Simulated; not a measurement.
# Yb2Cr4Pb8, r2SCAN: a self-consistent calculation at fixed positions

Program: an electronic-structure code (development build), plane waves with its own PAW datasets. The cell is a known structure type with other elements put in, at an estimated volume. It was generated, and needn't be a real material.

## Input

Lengths are in Å, energies in eV and positions fractional. Keys for the starting density, mixing and convergence are left out.

```yaml
crystal:
  lattice:
    - [0.0, 5.682139, 5.682139]
    - [5.682139, 0.0, 5.682139]
    - [5.682139, 5.682139, 0.0]
  atoms:
    - { symbol: Yb, position: [0.125, 0.125, 0.125] }
    - { symbol: Yb, position: [0.875, 0.875, 0.875] }
    - { symbol: Cr, position: [0.5, 0.5, 0.5] }
    - { symbol: Cr, position: [0.0, 0.5, 0.5] }
    - { symbol: Cr, position: [0.5, 0.5, 0.0] }
    - { symbol: Cr, position: [0.5, 0.0, 0.5] }
    - { symbol: Pb, position: [0.2642, 0.2642, 0.2642] }
    - { symbol: Pb, position: [0.2926, 0.7358, 0.7358] }
    - { symbol: Pb, position: [0.2642, 0.2642, 0.7074] }
    - { symbol: Pb, position: [0.7358, 0.2926, 0.7358] }
    - { symbol: Pb, position: [0.7074, 0.2642, 0.2642] }
    - { symbol: Pb, position: [0.7358, 0.7358, 0.7358] }
    - { symbol: Pb, position: [0.2642, 0.7074, 0.2642] }
    - { symbol: Pb, position: [0.7358, 0.7358, 0.2926] }
kpoints:
  mp_grid: { grid: [3, 3, 3], shift: [0.0, 0.0, 0.0] }
magnetization:
  spin_polarized: false
scf:
  occupations: { method: fermi_dirac }
  lower_state_search: standard
hamiltonian:
  pseudopotentials: { kind: paw }
  xc: r2scan
basis:
  ecutwfc: 500
```

## Result

- Free energy: -136494.1809 eV per cell, -9749.5844 eV per atom (its zero depends on the PAW datasets)
- Energy extrapolated to zero smearing: -136493.8844 eV per cell
- Valence electrons: 216
- k-points at the start of the run: 4
- Spin: not polarised

Electrons near each atom are the smooth valence density's integral over a sphere (radii in Å: Yb 1.40, Cr 1.40, Pb 1.40). The spheres may overlap, only waves up to 11 Å⁻¹ are summed, and the values aren't ionic charges.

| Atom | Electrons |
|---|---|
| Yb 1 | 22.30 |
| Yb 2 | 22.30 |
| Cr 3 | 13.33 |
| Cr 4 | 13.33 |
| Cr 5 | 13.33 |
| Cr 6 | 13.33 |
| Pb 7 | 12.28 |
| Pb 8 | 12.28 |
| Pb 9 | 12.28 |
| Pb 10 | 12.28 |
| Pb 11 | 12.28 |
| Pb 12 | 12.28 |
| Pb 13 | 12.28 |
| Pb 14 | 12.28 |

Long-wave Fourier components of the smooth valence density, as its integral over the cell times exp(-iG·r), in electrons:

| h k l | d, Å | Re | Im |
|---|---|---|---|
| 0 0 1 | 6.561 | -7.59 | 0.00 |
| 0 1 0 | 6.561 | -7.59 | 0.00 |
| 1 0 0 | 6.561 | -7.59 | 0.00 |
| 1 1 1 | 6.561 | 7.59 | 0.00 |
| 1 2 1 | 4.018 | -40.2 | 0.00 |
| 2 1 1 | 4.018 | -40.2 | 0.00 |
| 0 1 -1 | 4.018 | 40.2 | 0.00 |
| 1 0 -1 | 4.018 | 40.2 | 0.00 |
| 1 1 2 | 4.018 | -40.2 | 0.00 |
| 1 -1 0 | 4.018 | 40.2 | 0.00 |
| 1 1 -1 | 3.426 | 42.2 | 0.00 |
| 1 2 0 | 3.426 | -42.2 | 0.00 |
| 1 2 2 | 3.426 | -42.2 | 0.00 |
| 2 1 0 | 3.426 | -42.2 | 0.00 |

This state isn't known to be the ground state.
